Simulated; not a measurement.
# Si4Pr2B4, a composed functional: a self-consistent calculation at fixed positions

Program: an electronic-structure code (development build), plane waves with its own PAW datasets. The cell is a known structure type with other elements put in, at an estimated volume. It was generated, and needn't be a real material.

## Input

Lengths are in Å, energies in eV and positions fractional. Keys for the starting density, mixing and convergence are left out.

```yaml
crystal:
  lattice:
    - [5.907709, 0.0, 0.0]
    - [0.0, 5.907709, 0.0]
    - [0.0, 0.0, 4.188038]
  atoms:
    - { symbol: Si, position: [0.1601, 0.6601, 0.5] }
    - { symbol: Si, position: [0.3399, 0.1601, 0.5] }
    - { symbol: Si, position: [0.8399, 0.3399, 0.5] }
    - { symbol: Si, position: [0.6601, 0.8399, 0.5] }
    - { symbol: Pr, position: [0.0, 0.0, 0.0] }
    - { symbol: Pr, position: [0.5, 0.5, 0.0] }
    - { symbol: B, position: [0.3618, 0.8618, 0.5] }
    - { symbol: B, position: [0.1382, 0.3618, 0.5] }
    - { symbol: B, position: [0.6382, 0.1382, 0.5] }
    - { symbol: B, position: [0.8618, 0.6382, 0.5] }
kpoints:
  mp_grid: { grid: [3, 3, 4], shift: [0.5, 0.5, 0.0] }
magnetization:
  spin_polarized: false
scf:
  occupations: { method: fermi_dirac }
  lower_state_search: "off"
hamiltonian:
  pseudopotentials: { kind: paw }
  xc: { exchange: pbe, correlation: lda }
basis:
  ecutwfc: 420
```

## Result

- Free energy: -17235.5031 eV per cell, -1723.5503 eV per atom (its zero depends on the PAW datasets)
- Energy extrapolated to zero smearing: -17235.1186 eV per cell
- Valence electrons: 54
- k-points at the start of the run: 9
- Spin: not polarised

Electrons near each atom are the smooth valence density's integral over a sphere (radii in Å: Si 1.40, Pr 1.40, B 1.15). The spheres may overlap, only waves up to 11 Å⁻¹ are summed, and the values aren't ionic charges.

| Atom | Electrons |
|---|---|
| Si 1 | 4.85 |
| Si 2 | 4.85 |
| Si 3 | 4.85 |
| Si 4 | 4.85 |
| Pr 5 | 10.49 |
| Pr 6 | 10.49 |
| B 7 | 3.77 |
| B 8 | 3.77 |
| B 9 | 3.77 |
| B 10 | 3.77 |

Long-wave Fourier components of the smooth valence density, as its integral over the cell times exp(-iG·r), in electrons:

| h k l | d, Å | Re | Im |
|---|---|---|---|
| 0 0 1 | 4.188 | -1.10 | 0.00 |
| 1 1 0 | 4.177 | 10.1 | 0.00 |
| 1 -1 0 | 4.177 | 10.1 | 0.00 |
| 1 1 1 | 2.958 | 14.9 | 0.00 |
| 1 1 -1 | 2.958 | 14.9 | 0.00 |
| 1 -1 1 | 2.958 | 14.9 | 0.00 |
| 1 -1 -1 | 2.958 | 14.9 | 0.00 |
| 0 2 0 | 2.954 | 7.81 | 0.00 |
| 2 0 0 | 2.954 | 7.81 | 0.00 |
| 1 2 0 | 2.642 | 1.65 | 0.00 |
| 1 -2 0 | 2.642 | -1.65 | 0.00 |
| 2 1 0 | 2.642 | -1.65 | 0.00 |
| 2 -1 0 | 2.642 | 1.65 | 0.00 |
| 0 2 1 | 2.414 | 9.56 | 0.00 |

This state isn't known to be the ground state.
